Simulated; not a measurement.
# IrS4EuLi2, r2SCAN +U: a self-consistent calculation at fixed positions

Program: an electronic-structure code (development build), plane waves with its own PAW datasets. The cell is a known structure type with other elements put in, at an estimated volume. It was generated, and needn't be a real material.

## Input

Lengths are in Å, energies in eV and positions fractional. Keys for the starting density, mixing and convergence are left out.

```yaml
crystal:
  lattice:
    - [-3.2356254, 3.2356254, 3.83358745]
    - [3.2356254, -3.2356254, 3.83358745]
    - [3.2356254, 3.2356254, -3.83358745]
  atoms:
    - { symbol: Ir, position: [0.5, 0.5, 0.0], spin: 1.0 }
    - { symbol: S, position: [0.14205, 0.53335, 0.0] }
    - { symbol: S, position: [0.46665, 0.46665, 0.6087] }
    - { symbol: S, position: [0.53335, 0.14205, 0.0] }
    - { symbol: S, position: [0.85795, 0.85795, 0.3913] }
    - { symbol: Eu, position: [0.0, 0.0, 0.0], spin: 7.0 }
    - { symbol: Li, position: [0.75, 0.25, 0.5] }
    - { symbol: Li, position: [0.25, 0.75, 0.5] }
kpoints:
  mp_grid: { grid: [4, 4, 4], shift: [0.0, 0.0, 0.0] }
magnetization:
  spin_polarized: true
scf:
  occupations: { method: gaussian, width: 0.0578 }
hamiltonian:
  pseudopotentials: { kind: paw }
  xc: r2scan
  hubbard:
    projectors: all-electron-ortho-atomic
    sites:
      - { species: Eu, l: f, u_eff: 6.12 }
      - { species: Ir, l: d, u_eff: 2.68 }
basis:
  ecutwfc: 500
```

## Result

- Free energy: -24768.5326 eV per cell, -3096.0666 eV per atom (its zero depends on the PAW datasets)
- Energy extrapolated to zero smearing: -24768.5321 eV per cell
- Valence electrons: 64
- k-points at the start of the run: 36 (the crystal's symmetry wasn't imposed)
- Spin: collinear
- Total spin moment of the cell: about 8.0 μB

Electrons near each atom are the smooth valence density's integral over a sphere (radii in Å: Ir 1.40, S 1.32, Eu 1.40, Li 1.40). The spheres may overlap, only waves up to 11 Å⁻¹ are summed, and the values aren't ionic charges. The spin moments are the program's own, from other spheres that don't overlap.

| Atom | Electrons | Spin moment, μB |
|---|---|---|
| Ir 1 | 16.53 | 0.36 |
| S 2 | 5.55 | 0.05 |
| S 3 | 5.53 | 0.02 |
| S 4 | 5.55 | 0.05 |
| S 5 | 5.53 | 0.02 |
| Eu 6 | 14.81 | 6.93 |
| Li 7 | 2.88 | 0.01 |
| Li 8 | 2.88 | 0.01 |

Long-wave Fourier components of the smooth valence density, as its integral over the cell times exp(-iG·r), in electrons:

| h k l | d, Å | Re | Im |
|---|---|---|---|
| 0 1 0 | 4.945 | -3.50 | 0.02 |
| 0 1 -1 | 4.945 | -3.50 | 0.02 |
| 1 0 0 | 4.945 | -3.50 | 0.02 |
| 1 0 -1 | 4.945 | -3.50 | 0.02 |
| 0 0 1 | 4.576 | 23.5 | 0.00 |
| 1 -1 0 | 4.576 | 23.4 | 0.00 |
| 1 1 -1 | 3.834 | 12.8 | -0.03 |
| 1 -1 1 | 3.236 | 15.6 | 0.00 |
| 1 -1 -1 | 3.236 | 15.6 | 0.00 |
| 0 2 -1 | 2.939 | 22.5 | -8.18 |
| 1 1 0 | 2.939 | 22.5 | 8.17 |
| 1 1 -2 | 2.939 | 22.5 | 8.17 |
| 2 0 -1 | 2.939 | 22.5 | -8.18 |
| 0 1 1 | 2.708 | 1.17 | -4.49 |

This state isn't known to be the ground state.
